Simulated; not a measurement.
# PtRb2Cl6, PBE0: a self-consistent calculation at fixed positions

Program: an electronic-structure code (development build), plane waves with its own PAW datasets. The cell is strained, with displaced atoms. It was generated, and needn't be a real material.

## Input

Lengths are in Å, energies in eV and positions fractional. Keys for the starting density, mixing and convergence are left out.

```yaml
crystal:
  lattice:
    - [0.063893, 4.82853, 4.982372]
    - [5.096592, 0.079579, 4.966687]
    - [5.146448, 4.862701, 0.029723]
  atoms:
    - { symbol: Pt, position: [0.987184, 0.003902, 0.0207] }
    - { symbol: Rb, position: [0.227916, 0.267312, 0.256079] }
    - { symbol: Rb, position: [0.757985, 0.740167, 0.739616] }
    - { symbol: Cl, position: [0.768706, 0.219658, 0.235564] }
    - { symbol: Cl, position: [0.214558, 0.790328, 0.234029] }
    - { symbol: Cl, position: [0.207214, 0.772971, 0.761482] }
    - { symbol: Cl, position: [0.784869, 0.219029, 0.754594] }
    - { symbol: Cl, position: [0.238514, 0.231884, 0.760599] }
    - { symbol: Cl, position: [0.75366, 0.741797, 0.262757] }
kpoints:
  mp_grid: { grid: [2, 2, 2], shift: [0, 0, 0] }
magnetization:
  spin_polarized: false
scf:
  occupations: { method: fermi_dirac }
hamiltonian:
  pseudopotentials: { kind: paw }
  xc: pbe0
basis:
  ecutwfc: 420
```

## Result

The hybrid ran on the mesh above. Its free energy and density were then corrected to a 3×3×3 mesh, by adding the change that a PBE run showed between the two meshes.

- Free energy: -25554.5059 eV per cell, -2839.3895 eV per atom (its zero depends on the PAW datasets)
- Valence electrons: 78
- k-points at the start of the run: 8
- Spin: not polarised

Electrons near each atom are the smooth valence density's integral over a sphere (radii in Å: Pt 1.40, Rb 1.40, Cl 1.28). The spheres may overlap, only waves up to 11 Å⁻¹ are summed, and the values aren't ionic charges.

| Atom | Electrons |
|---|---|
| Pt 1 | 17.32 |
| Rb 2 | 7.45 |
| Rb 3 | 7.45 |
| Cl 4 | 6.35 |
| Cl 5 | 6.45 |
| Cl 6 | 6.20 |
| Cl 7 | 6.32 |
| Cl 8 | 6.21 |
| Cl 9 | 6.19 |

Long-wave Fourier components of the smooth valence density, as its integral over the cell times exp(-iG·r), in electrons:

| h k l | d, Å | Re | Im |
|---|---|---|---|
| 1 1 1 | 5.780 | 18.2 | -0.87 |
| 0 0 1 | 5.733 | 16.1 | -1.85 |
| 1 0 0 | 5.682 | 21.9 | 1.45 |
| 0 1 0 | 5.656 | 18.9 | -0.29 |
| 0 1 1 | 5.088 | 12.8 | -2.33 |
| 1 1 0 | 4.960 | 12.5 | 0.15 |
| 1 0 1 | 4.805 | 12.6 | -1.46 |
| 1 2 1 | 3.556 | 13.7 | -3.40 |
| 1 0 -1 | 3.547 | 13.4 | 1.21 |
| 1 1 2 | 3.534 | 13.2 | -3.72 |
| 2 1 1 | 3.467 | 13.4 | 1.77 |
| 1 -1 0 | 3.454 | 14.3 | 0.79 |
| 0 1 -1 | 3.435 | 13.5 | 0.24 |
| 1 2 2 | 3.070 | 7.14 | -2.80 |

This state isn't known to be the ground state.
